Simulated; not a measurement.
# Ni2Se2Pd, PBE: a self-consistent calculation at fixed positions

Program: an electronic-structure code (development build), plane waves with its own PAW datasets. The cell is a crystal's, with a point defect. It was generated, and needn't be a real material.

## Input

Lengths are in Å, energies in eV and positions fractional. Keys for the starting density, mixing and convergence are left out.

```yaml
crystal:
  lattice:
    - [-0.02869, 3.653043, 0.042009]
    - [3.544764, -0.02869, -0.001671]
    - [1.760935, 1.739318, -6.363063]
  atoms:
    - { symbol: Ni, position: [0.720872, 0.242287, 0.476118] }
    - { symbol: Se, position: [0.312977, 0.744198, 0.5083] }
    - { symbol: Se, position: [0.334763, 0.336014, 0.288731] }
    - { symbol: Ni, position: [0.602358, 0.618797, 0.705976] }
    - { symbol: Pd, position: [0.974005, 0.004951, 0.034916] }
kpoints:
  mp_grid: { grid: [5, 5, 3], shift: [0.0, 0.0, 0.5] }
magnetization:
  spin_polarized: false
scf:
  occupations: { method: fermi_dirac }
  lower_state_search: "off"
hamiltonian:
  pseudopotentials: { kind: paw }
  xc: pbe
basis:
  ecutwfc: 420
```

## Result

- Free energy: -29584.5479 eV per cell, -5916.9096 eV per atom (its zero depends on the PAW datasets)
- Energy extrapolated to zero smearing: -29584.4977 eV per cell
- Valence electrons: 86
- k-points at the start of the run: 38
- Spin: not polarised

Electrons near each atom are the smooth valence density's integral over a sphere (radii in Å: Ni 1.38, Se 1.40, Pd 1.40). The spheres may overlap, only waves up to 11 Å⁻¹ are summed, and the values aren't ionic charges.

| Atom | Electrons |
|---|---|
| Ni 1 | 18.57 |
| Se 2 | 16.31 |
| Se 3 | 15.65 |
| Ni 4 | 18.28 |
| Pd 5 | 16.97 |

Long-wave Fourier components of the smooth valence density, as its integral over the cell times exp(-iG·r), in electrons:

| h k l | d, Å | Re | Im |
|---|---|---|---|
| 0 0 1 | 6.382 | -23.2 | -3.12 |
| 1 0 0 | 3.533 | -12.1 | 4.07 |
| 1 0 1 | 3.490 | 9.30 | -9.25 |
| 0 1 1 | 3.416 | -5.37 | -5.30 |
| 0 1 0 | 3.415 | -3.46 | -3.37 |
| 0 0 2 | 3.191 | 13.8 | -4.44 |
| 1 0 -1 | 2.803 | 34.6 | 5.68 |
| 1 0 2 | 2.740 | 21.1 | 3.99 |
| 0 1 2 | 2.724 | 36.2 | -4.10 |
| 0 1 -1 | 2.722 | 33.6 | 8.49 |
| 1 -1 0 | 2.564 | 10.8 | 5.73 |
| 1 1 1 | 2.523 | 9.99 | 6.21 |
| 1 -1 -1 | 2.393 | 24.8 | -2.68 |
| 1 -1 1 | 2.366 | 22.1 | 1.09 |

This state isn't known to be the ground state.
